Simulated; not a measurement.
# Re2Ge2Ba3, BLYP: a self-consistent calculation at fixed positions

Program: an electronic-structure code (development build), plane waves with its own PAW datasets. The cell is a known structure type with other elements put in, at an estimated volume. It was generated, and needn't be a real material.

## Input

Lengths are in Å, energies in eV and positions fractional. Keys for the starting density, mixing and convergence are left out.

```yaml
crystal:
  lattice:
    - [0.0, 0.0, 5.163495]
    - [4.535582, 0.0, 0.0]
    - [2.267791, 10.185808, -2.581747]
  atoms:
    - { symbol: Re, position: [0.4378, 0.0622, 0.8756] }
    - { symbol: Re, position: [0.5622, 0.9378, 0.1244] }
    - { symbol: Ge, position: [0.3629, 0.6371, 0.7258] }
    - { symbol: Ge, position: [0.6371, 0.3629, 0.2742] }
    - { symbol: Ba, position: [0.0, 0.5, 0.0] }
    - { symbol: Ba, position: [0.1829, 0.8171, 0.3658] }
    - { symbol: Ba, position: [0.8171, 0.1829, 0.6342] }
kpoints:
  mp_grid: { grid: [4, 4, 2], shift: [0.0, 0.5, 0.5] }
magnetization:
  spin_polarized: false
scf:
  occupations: { method: fermi_dirac, width: 0.0246 }
  lower_state_search: "off"
hamiltonian:
  pseudopotentials: { kind: paw }
  xc: blyp
basis:
  ecutwfc: 420
```

## Result

- Free energy: -48300.2758 eV per cell, -6900.0394 eV per atom (its zero depends on the PAW datasets)
- Energy extrapolated to zero smearing: -48300.2611 eV per cell
- Valence electrons: 88
- k-points at the start of the run: 16
- Spin: not polarised

Electrons near each atom are the smooth valence density's integral over a sphere (radii in Å: Re 1.40, Ge 1.40, Ba 1.40). The spheres may overlap, only waves up to 11 Å⁻¹ are summed, and the values aren't ionic charges.

| Atom | Electrons |
|---|---|
| Re 1 | 13.43 |
| Re 2 | 13.43 |
| Ge 3 | 12.85 |
| Ge 4 | 12.85 |
| Ba 5 | 7.37 |
| Ba 6 | 7.36 |
| Ba 7 | 7.36 |

Long-wave Fourier components of the smooth valence density, as its integral over the cell times exp(-iG·r), in electrons:

| h k l | d, Å | Re | Im |
|---|---|---|---|
| 0 0 1 | 10.186 | 13.3 | 0.00 |
| 0 0 2 | 5.093 | -18.0 | 0.00 |
| 1 0 0 | 5.005 | -26.1 | 0.00 |
| 1 0 -1 | 5.005 | -26.1 | 0.00 |
| 0 1 0 | 4.427 | 4.65 | 0.00 |
| 0 1 1 | 4.427 | 4.65 | 0.00 |
| 1 0 1 | 4.110 | 6.16 | 0.00 |
| 1 0 -2 | 4.110 | 6.15 | 0.00 |
| 0 1 2 | 3.772 | 12.4 | 0.00 |
| 0 1 -1 | 3.772 | 12.4 | 0.00 |
| 1 1 0 | 3.408 | 6.63 | 0.00 |
| 1 -1 -1 | 3.408 | 6.62 | 0.00 |
| 0 0 3 | 3.395 | 7.30 | 0.00 |
| 1 1 -1 | 3.232 | -24.8 | 0.00 |

This state isn't known to be the ground state.
